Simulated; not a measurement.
# CsSbF5, a composed functional: a self-consistent calculation at fixed positions

Program: an electronic-structure code (development build), plane waves with its own PAW datasets. The cell is a crystal's, with a point defect. It was generated, and needn't be a real material.

## Input

Lengths are in Å, energies in eV and positions fractional. Keys for the starting density, mixing and convergence are left out.

```yaml
crystal:
  lattice:
    - [3.988709, 2.298021, 2.782619]
    - [-4.038078, 2.339029, 2.819494]
    - [0.010828, -4.634383, 2.798847]
  atoms:
    - { symbol: Cs, position: [0.49765, 0.444741, 0.510033] }
    - { symbol: Sb, position: [0.968279, 0.940825, 0.967312] }
    - { symbol: F, position: [0.92887, 0.223544, 0.263494] }
    - { symbol: F, position: [0.249344, 0.898297, 0.181198] }
    - { symbol: F, position: [0.771209, 0.723518, 0.116219] }
    - { symbol: F, position: [0.095388, 0.778174, 0.736701] }
    - { symbol: F, position: [0.720978, 0.057558, 0.803001] }
kpoints:
  mp_grid: { grid: [4, 4, 4], shift: [0.5, 0.0, 0.0] }
magnetization:
  spin_polarized: false
scf:
  occupations: { method: fermi_dirac, width: 0.141 }
  lower_state_search: "off"
hamiltonian:
  pseudopotentials: { kind: paw }
  xc: { exchange: r2scan, correlation: pbe }
basis:
  ecutwfc: 500
```

## Result

- Free energy: -16233.9115 eV per cell, -2319.1302 eV per atom (its zero depends on the PAW datasets)
- Energy extrapolated to zero smearing: -16233.8273 eV per cell
- Valence electrons: 59
- k-points at the start of the run: 32
- Spin: not polarised

Electrons near each atom are the smooth valence density's integral over a sphere (radii in Å: Cs 1.40, Sb 1.40, F 0.96). The spheres may overlap, only waves up to 11 Å⁻¹ are summed, and the values aren't ionic charges.

| Atom | Electrons |
|---|---|
| Cs 1 | 6.69 |
| Sb 2 | 15.08 |
| F 3 | 6.72 |
| F 4 | 6.81 |
| F 5 | 6.83 |
| F 6 | 6.93 |
| F 7 | 6.89 |

Long-wave Fourier components of the smooth valence density, as its integral over the cell times exp(-iG·r), in electrons:

| h k l | d, Å | Re | Im |
|---|---|---|---|
| 0 1 0 | 5.392 | 18.1 | 10.1 |
| 0 0 1 | 5.355 | 14.3 | -1.53 |
| 1 0 0 | 5.322 | 16.8 | 7.74 |
| 0 1 -1 | 4.032 | 20.4 | 7.25 |
| 1 -1 0 | 4.013 | 9.48 | -4.41 |
| 1 0 -1 | 3.996 | 15.5 | 6.45 |
| 0 1 1 | 3.603 | 12.6 | 13.3 |
| 1 1 0 | 3.596 | 18.5 | 6.78 |
| 1 0 1 | 3.586 | 11.4 | 5.38 |
| 1 -1 1 | 3.214 | 8.74 | -4.00 |
| 1 1 -1 | 3.213 | 20.6 | -0.82 |
| 1 -1 -1 | 3.208 | 6.45 | -0.05 |
| 1 1 1 | 2.800 | -16.4 | 7.00 |
| 0 2 0 | 2.696 | -1.54 | 6.79 |

This state isn't known to be the ground state.
